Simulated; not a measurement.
# O2Cr2Cs2, PBE0: a self-consistent calculation at fixed positions

Program: an electronic-structure code (development build), plane waves with its own PAW datasets. The cell is a known structure type with other elements put in, at an estimated volume. It was generated, and needn't be a real material.

## Input

Lengths are in Å, energies in eV and positions fractional. Keys for the starting density, mixing and convergence are left out.

```yaml
crystal:
  lattice:
    - [5.93265752, 0.0, 0.0]
    - [2.96632926, -5.14820776, 0.0]
    - [0.0, 0.0, -5.11501951]
  atoms:
    - { symbol: O, position: [0.8739, 0.2522, 0.75] }
    - { symbol: O, position: [0.1261, 0.7478, 0.25] }
    - { symbol: Cr, position: [0.0, 0.0, 0.0], spin: 3.0 }
    - { symbol: Cr, position: [0.0, 0.0, 0.5], spin: 3.0 }
    - { symbol: Cs, position: [0.3285, 0.343, 0.75] }
    - { symbol: Cs, position: [0.6715, 0.657, 0.25] }
kpoints:
  mp_grid: { grid: [4, 4, 4], shift: [0, 0, 0] }
magnetization:
  spin_polarized: true
scf:
  occupations: { method: gaussian, width: 0.257 }
hamiltonian:
  pseudopotentials: { kind: paw }
  xc: pbe0
basis:
  ecutwfc: 420
```

## Result

- Free energy: -19238.2392 eV per cell, -3206.3732 eV per atom (its zero depends on the PAW datasets)
- Energy extrapolated to zero smearing: -19238.2392 eV per cell
- Valence electrons: 58
- k-points at the start of the run: 21
- Spin: collinear
- Total spin moment of the cell: about 0.0 μB

Electrons near each atom are the smooth valence density's integral over a sphere (radii in Å: O 0.95, Cr 1.40, Cs 1.40). The spheres may overlap, only waves up to 11 Å⁻¹ are summed, and the values aren't ionic charges. The spin moments are the program's own, from other spheres that don't overlap.

| Atom | Electrons | Spin moment, μB |
|---|---|---|
| O 1 | 5.81 | 0.00 |
| O 2 | 5.81 | 0.00 |
| Cr 3 | 14.06 | 2.79 |
| Cr 4 | 14.06 | -2.79 |
| Cs 5 | 6.70 | 0.00 |
| Cs 6 | 6.70 | 0.00 |

Long-wave Fourier components of the smooth valence density, as its integral over the cell times exp(-iG·r), in electrons:

| h k l | d, Å | Re | Im |
|---|---|---|---|
| 0 1 0 | 5.148 | 17.1 | 0.00 |
| 1 0 0 | 5.140 | 26.4 | 0.00 |
| 1 1 0 | 5.140 | 26.4 | 0.00 |
| 0 1 1 | 3.628 | 17.2 | 0.00 |
| 0 1 -1 | 3.628 | -17.2 | 0.00 |
| 1 2 0 | 2.971 | 18.0 | 0.00 |
| 1 -1 0 | 2.971 | 18.0 | 0.00 |
| 2 1 0 | 2.966 | 33.6 | 0.00 |
| 0 2 0 | 2.574 | 7.26 | 0.00 |
| 2 0 0 | 2.570 | 14.5 | 0.00 |
| 2 2 0 | 2.570 | 14.5 | 0.00 |
| 1 2 1 | 2.569 | 5.84 | 0.00 |
| 1 2 -1 | 2.569 | -5.84 | 0.00 |
| 1 -1 1 | 2.569 | -5.84 | 0.00 |

This state isn't known to be the ground state. A hybrid can settle in a wrong state on a partly filled d or f shell, so these values are doubtful.
